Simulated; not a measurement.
# Au2K2Sn2, r2SCAN: a self-consistent calculation at fixed positions

Program: an electronic-structure code (development build), plane waves with its own PAW datasets. The cell is a known structure type with other elements put in, at an estimated volume. It was generated, and needn't be a real material.

## Input

Lengths are in Å, energies in eV and positions fractional. Keys for the starting density, mixing and convergence are left out.

```yaml
crystal:
  lattice:
    - [2.231545, 3.865145, 0.0]
    - [-2.231545, 3.865145, 0.0]
    - [0.0, 0.0, 9.360384]
  atoms:
    - { symbol: Au, position: [0.3333, 0.3334, 0.25] }
    - { symbol: Au, position: [0.6666, 0.6667, 0.75] }
    - { symbol: K, position: [0.0, 0.0, 0.0] }
    - { symbol: K, position: [0.0, 0.0, 0.5] }
    - { symbol: Sn, position: [0.3333, 0.3334, 0.75] }
    - { symbol: Sn, position: [0.6666, 0.6667, 0.25] }
kpoints:
  mp_grid: { grid: [5, 5, 2], shift: [0.0, 0.0, 0.0] }
magnetization:
  spin_polarized: false
scf:
  occupations: { method: fermi_dirac, width: 0.0543 }
  lower_state_search: "off"
hamiltonian:
  pseudopotentials: { kind: paw }
  xc: r2scan
basis:
  ecutwfc: 500
```

## Result

- Free energy: -41490.1306 eV per cell, -6915.0218 eV per atom (its zero depends on the PAW datasets)
- Energy extrapolated to zero smearing: -41490.1016 eV per cell
- Valence electrons: 84
- k-points at the start of the run: 18
- Spin: not polarised

Electrons near each atom are the smooth valence density's integral over a sphere (radii in Å: Au 1.40, K 1.40, Sn 1.40). The spheres may overlap, only waves up to 11 Å⁻¹ are summed, and the values aren't ionic charges.

| Atom | Electrons |
|---|---|
| Au 1 | 18.06 |
| Au 2 | 18.06 |
| K 3 | 7.88 |
| K 4 | 7.88 |
| Sn 5 | 12.44 |
| Sn 6 | 12.44 |

Long-wave Fourier components of the smooth valence density, as its integral over the cell times exp(-iG·r), in electrons:

| h k l | d, Å | Re | Im |
|---|---|---|---|
| 0 0 2 | 4.680 | -39.2 | 0.00 |
| 0 1 0 | 3.865 | -11.6 | 0.01 |
| 1 0 0 | 3.865 | -11.6 | -0.01 |
| 1 1 0 | 3.865 | -11.6 | 0.00 |
| 0 1 1 | 3.573 | -7.14 | 0.00 |
| 0 1 -1 | 3.573 | 7.14 | 0.00 |
| 1 0 1 | 3.573 | -7.14 | 0.00 |
| 1 0 -1 | 3.573 | 7.14 | 0.00 |
| 1 1 1 | 3.573 | 7.14 | 0.00 |
| 1 1 -1 | 3.573 | -7.14 | 0.00 |
| 0 1 2 | 2.980 | 29.7 | -0.01 |
| 0 1 -2 | 2.980 | 29.7 | -0.01 |
| 1 0 2 | 2.980 | 29.7 | 0.01 |
| 1 0 -2 | 2.980 | 29.7 | 0.01 |

This state isn't known to be the ground state.
